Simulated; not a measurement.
# La2Rb2O4, ωPBEh: a self-consistent calculation at fixed positions

Program: an electronic-structure code (development build), plane waves with its own PAW datasets. The cell is strained, with displaced atoms. It was generated, and needn't be a real material.

## Input

Lengths are in Å, energies in eV and positions fractional. Keys for the starting density, mixing and convergence are left out.

```yaml
crystal:
  lattice:
    - [5.665876, 3.269128, -0.06849]
    - [-1.923473, 3.329486, 0.015558]
    - [1.815044, 1.078687, 6.492722]
  atoms:
    - { symbol: La, position: [0.00685, 0.476545, 0.495756] }
    - { symbol: La, position: [0.483798, 0.008325, 0.515674] }
    - { symbol: Rb, position: [0.998261, 0.949653, 0.995343] }
    - { symbol: Rb, position: [0.50588, 0.508547, 0.009803] }
    - { symbol: O, position: [0.286452, 0.501927, 0.670941] }
    - { symbol: O, position: [0.771024, 0.04685, 0.656035] }
    - { symbol: O, position: [0.225059, 0.009069, 0.345652] }
    - { symbol: O, position: [0.725841, 0.484823, 0.323311] }
kpoints:
  mp_grid: { grid: [2, 3, 2], shift: [0, 0, 0] }
magnetization:
  spin_polarized: false
scf:
  occupations: { method: methfessel_paxton, width: 0.0301 }
hamiltonian:
  pseudopotentials: { kind: paw }
  xc: wpbeh
basis:
  ecutwfc: 420
```

## Result

The hybrid ran on the mesh above. Its free energy and density were then corrected to a 3×5×3 mesh, by adding the change that a PBE run showed between the two meshes.

- Free energy: -21318.5971 eV per cell, -2664.8246 eV per atom (its zero depends on the PAW datasets)
- Valence electrons: 64
- k-points at the start of the run: 8
- Spin: not polarised

Electrons near each atom are the smooth valence density's integral over a sphere (radii in Å: La 1.40, Rb 1.40, O 0.95). The spheres may overlap, only waves up to 11 Å⁻¹ are summed, and the values aren't ionic charges.

| Atom | Electrons |
|---|---|
| La 1 | 8.26 |
| La 2 | 8.29 |
| Rb 3 | 7.48 |
| Rb 4 | 7.48 |
| O 5 | 5.69 |
| O 6 | 5.68 |
| O 7 | 5.70 |
| O 8 | 5.63 |

Long-wave Fourier components of the smooth valence density, as the integral over the cell of the density times exp(-iG·r), in electrons:

| h k l | d, Å | Re | Im |
|---|---|---|---|
| 0 0 1 | 6.514 | -14.5 | 0.28 |
| 1 0 0 | 6.242 | -0.52 | -0.67 |
| 1 0 1 | 5.383 | 0.77 | 0.77 |
| 1 0 -1 | 3.954 | -0.61 | 1.96 |
| 0 1 0 | 3.845 | -0.43 | -1.43 |
| 1 0 2 | 3.324 | 1.80 | 1.58 |
| 0 1 1 | 3.323 | -0.67 | 4.72 |
| 0 1 -1 | 3.299 | -1.61 | 2.83 |
| 1 -1 0 | 3.278 | 1.57 | -1.22 |
| 1 1 0 | 3.269 | 4.74 | -0.04 |
| 0 0 2 | 3.257 | 8.92 | -1.12 |
| 2 0 1 | 3.214 | 3.99 | -0.58 |
| 1 1 1 | 3.135 | -1.07 | 2.55 |
| 1 -1 1 | 3.123 | 0.29 | -2.75 |

This state isn't known to be the ground state.
